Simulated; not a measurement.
# Nb2P2, PBE: a self-consistent calculation at fixed positions

Program: an electronic-structure code (development build), plane waves with its own PAW datasets. The cell matches entry 9008973 of the Crystallography Open Database, at 1.042 times its volume per atom.

## Input

Lengths are in Å, energies in eV and positions fractional. Keys for the starting density, mixing and convergence are left out.

```yaml
crystal:
  lattice:
    - [0.0, 3.370365, 0.0]
    - [3.370365, 0.0, 0.0]
    - [1.685182, 1.685182, -5.767631]
  atoms:
    - { symbol: Nb, position: [0.0, 0.0, 0.0] }
    - { symbol: Nb, position: [0.75, 0.25, 0.5] }
    - { symbol: P, position: [0.5, 0.5, 0.0] }
    - { symbol: P, position: [0.25, 0.75, 0.5] }
kpoints:
  mp_grid: { grid: [6, 6, 3], shift: [0.5, 0.5, 0.5] }
magnetization:
  spin_polarized: false
scf:
  occupations: { method: fermi_dirac }
  lower_state_search: "off"
hamiltonian:
  pseudopotentials: { kind: paw }
  xc: pbe
basis:
  ecutwfc: 420
```

## Result

- Free energy: -10617.0297 eV per cell, -2654.2574 eV per atom (its zero depends on the PAW datasets)
- Energy extrapolated to zero smearing: -10616.9734 eV per cell
- Valence electrons: 36
- k-points at the start of the run: 33
- Spin: not polarised

Electrons near each atom are the smooth valence density's integral over a sphere (radii in Å: Nb 1.40, P 1.39). The spheres may overlap, only waves up to 11 Å⁻¹ are summed, and the values aren't ionic charges.

| Atom | Electrons |
|---|---|
| Nb 1 | 11.63 |
| Nb 2 | 11.63 |
| P 3 | 5.05 |
| P 4 | 5.05 |

Long-wave Fourier components of the smooth valence density, as its integral over the cell times exp(-iG·r), in electrons:

| h k l | d, Å | Re | Im |
|---|---|---|---|
| 0 1 0 | 3.235 | 5.29 | -5.29 |
| 1 0 0 | 3.235 | 5.29 | 5.29 |
| 0 1 1 | 3.235 | 5.29 | 5.29 |
| 1 0 1 | 3.235 | 5.29 | -5.29 |
| 0 0 2 | 2.884 | 16.3 | 0.00 |
| 0 1 2 | 2.534 | 4.33 | -4.33 |
| 0 1 -1 | 2.534 | 4.33 | 4.33 |
| 1 0 2 | 2.534 | 4.33 | 4.33 |
| 1 0 -1 | 2.534 | 4.33 | -4.33 |
| 1 1 0 | 2.203 | 9.97 | 0.00 |
| 1 1 2 | 2.203 | 9.96 | 0.00 |
| 1 -1 1 | 2.203 | 9.97 | 0.00 |
| 1 -1 -1 | 2.203 | 9.97 | 0.00 |
| 0 1 3 | 1.904 | 3.12 | 3.12 |

This state isn't known to be the ground state.
